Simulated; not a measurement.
# Br4Be, a composed functional: a self-consistent calculation at fixed positions

Program: an electronic-structure code (development build), plane waves with its own PAW datasets. The cell is a crystal's, with a point defect. It was generated, and needn't be a real material.

## Input

Lengths are in Å, energies in eV and positions fractional. Keys for the starting density, mixing and convergence are left out.

```yaml
crystal:
  lattice:
    - [0.172568, -0.016564, 5.238168]
    - [5.180721, 0.041932, 0.173377]
    - [2.543249, 5.303089, -2.547942]
  atoms:
    - { symbol: Br, position: [0.125757, 0.088554, 0.212661] }
    - { symbol: Br, position: [0.86638, 0.923015, 0.748593] }
    - { symbol: Br, position: [0.368033, 0.332422, 0.765448] }
    - { symbol: Br, position: [0.602434, 0.652493, 0.250251] }
    - { symbol: Be, position: [0.237644, 0.007846, 0.970119] }
kpoints:
  mp_grid: { grid: [2, 2, 2], shift: [0, 0, 0] }
magnetization:
  spin_polarized: false
scf:
  occupations: { method: fermi_dirac }
hamiltonian:
  pseudopotentials: { kind: paw }
  xc:
    exchange: hjs_pbesol
    correlation: pbesol
    exx: { coeff: 0.212, omega: 0.281 }
basis:
  ecutwfc: 420
```

## Result

The hybrid ran on the mesh above. Its free energy and density were then corrected to a 4×4×4 mesh, by adding the change that a PBEsol run showed between the two meshes.

- Free energy: -11088.3758 eV per cell, -2217.6752 eV per atom (its zero depends on the PAW datasets)
- Valence electrons: 30
- k-points at the start of the run: 8
- Spin: not polarised

Electrons near each atom are the smooth valence density's integral over a sphere (radii in Å: Br 1.40, Be 1.31). The spheres may overlap, only waves up to 11 Å⁻¹ are summed, and the values aren't ionic charges.

| Atom | Electrons |
|---|---|
| Br 1 | 6.00 |
| Br 2 | 5.97 |
| Br 3 | 6.01 |
| Br 4 | 5.95 |
| Be 5 | 2.76 |

Long-wave Fourier components of the smooth valence density, as its integral over the cell times exp(-iG·r), in electrons:

| h k l | d, Å | Re | Im |
|---|---|---|---|
| 0 0 1 | 5.273 | 2.93 | 0.33 |
| 1 0 -1 | 4.698 | 0.82 | -2.86 |
| 0 1 1 | 4.673 | 5.20 | -0.18 |
| 1 0 0 | 4.672 | -0.42 | -1.63 |
| 0 1 0 | 4.615 | 4.26 | -0.60 |
| 1 1 0 | 3.806 | 0.52 | -0.97 |
| 1 -1 -1 | 3.561 | 1.26 | -1.10 |
| 1 1 1 | 3.096 | -11.2 | -1.73 |
| 1 1 -1 | 3.076 | 11.2 | -0.27 |
| 1 -1 -2 | 2.973 | -10.3 | -0.46 |
| 1 -1 0 | 2.930 | 10.5 | 0.01 |
| 0 1 2 | 2.929 | -1.29 | -1.11 |
| 1 0 -2 | 2.927 | 0.79 | 0.81 |
| 1 0 1 | 2.908 | 0.06 | -0.81 |

This state isn't known to be the ground state.
